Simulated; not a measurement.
# Gd2In2Au4, r2SCAN +U: a self-consistent calculation at fixed positions

Program: an electronic-structure code (development build), plane waves with its own PAW datasets. The cell is strained, with displaced atoms. It was generated, and needn't be a real material.

## Input

Lengths are in Å, energies in eV and positions fractional. Keys for the starting density, mixing and convergence are left out.

```yaml
crystal:
  lattice:
    - [-7.080167, 3.476064, 3.551372]
    - [3.523674, -0.002274, 3.520827]
    - [3.551997, 3.530489, -0.030597]
  atoms:
    - { symbol: Gd, position: [0.267423, 0.736792, 0.783139] }
    - { symbol: Gd, position: [0.765417, 0.195766, 0.255121] }
    - { symbol: In, position: [0.052676, 0.961188, 0.076327] }
    - { symbol: In, position: [0.476178, 0.436761, 0.540695] }
    - { symbol: Au, position: [0.164782, 0.307412, 0.447388] }
    - { symbol: Au, position: [0.579573, 0.871989, 0.93678] }
    - { symbol: Au, position: [0.409895, 0.22362, 0.118869] }
    - { symbol: Au, position: [0.862835, 0.50055, 0.727068] }
kpoints:
  mp_grid: { grid: [3, 4, 4], shift: [0.0, 0.5, 0.0] }
magnetization:
  spin_polarized: true
scf:
  occupations: { method: fermi_dirac }
hamiltonian:
  pseudopotentials: { kind: paw }
  xc: r2scan
  hubbard:
    projectors: atomic
    sites: [{ species: Gd, l: f, u: 4.27, j: 0.5 }]
basis:
  ecutwfc: 500
```

## Result

- Free energy: -82573.0438 eV per cell, -10321.6305 eV per atom (its zero depends on the PAW datasets)
- Energy extrapolated to zero smearing: -82572.9936 eV per cell
- Valence electrons: 138
- k-points at the start of the run: 24
- Spin: collinear
- Total spin moment of the cell: about 14.5 μB

Electrons near each atom are the smooth valence density's integral over a sphere (radii in Å: Gd 1.40, In 1.40, Au 1.40). The spheres may overlap, only waves up to 11 Å⁻¹ are summed, and the values aren't ionic charges. The spin moments are the program's own, from other spheres that don't overlap.

| Atom | Electrons | Spin moment, μB |
|---|---|---|
| Gd 1 | 15.91 | 7.02 |
| Gd 2 | 15.76 | 7.04 |
| In 3 | 11.43 | 0.00 |
| In 4 | 11.67 | -0.01 |
| Au 5 | 18.03 | -0.01 |
| Au 6 | 18.06 | -0.01 |
| Au 7 | 18.06 | -0.01 |
| Au 8 | 17.92 | -0.02 |

Long-wave Fourier components of the smooth valence density, as its integral over the cell times exp(-iG·r), in electrons:

| h k l | d, Å | Re | Im |
|---|---|---|---|
| 1 0 0 | 8.133 | -10.6 | -8.42 |
| 0 0 1 | 4.268 | 9.96 | 3.32 |
| 1 -1 -1 | 4.261 | -12.4 | 11.9 |
| 0 1 0 | 4.260 | -3.54 | -18.4 |
| 1 0 -1 | 4.111 | -13.8 | 5.32 |
| 1 -1 0 | 4.067 | -5.75 | 1.38 |
| 2 0 0 | 4.067 | -3.91 | 4.80 |
| 0 1 1 | 4.064 | -6.77 | -1.66 |
| 2 -1 -1 | 3.539 | -7.94 | -15.8 |
| 1 1 0 | 3.536 | -4.36 | -0.25 |
| 1 0 1 | 3.517 | -10.5 | 7.25 |
| 2 0 -1 | 3.267 | 19.7 | 2.74 |
| 2 -1 0 | 3.227 | -4.16 | -23.7 |
| 1 1 1 | 3.223 | 16.1 | -2.88 |

This state isn't known to be the ground state.
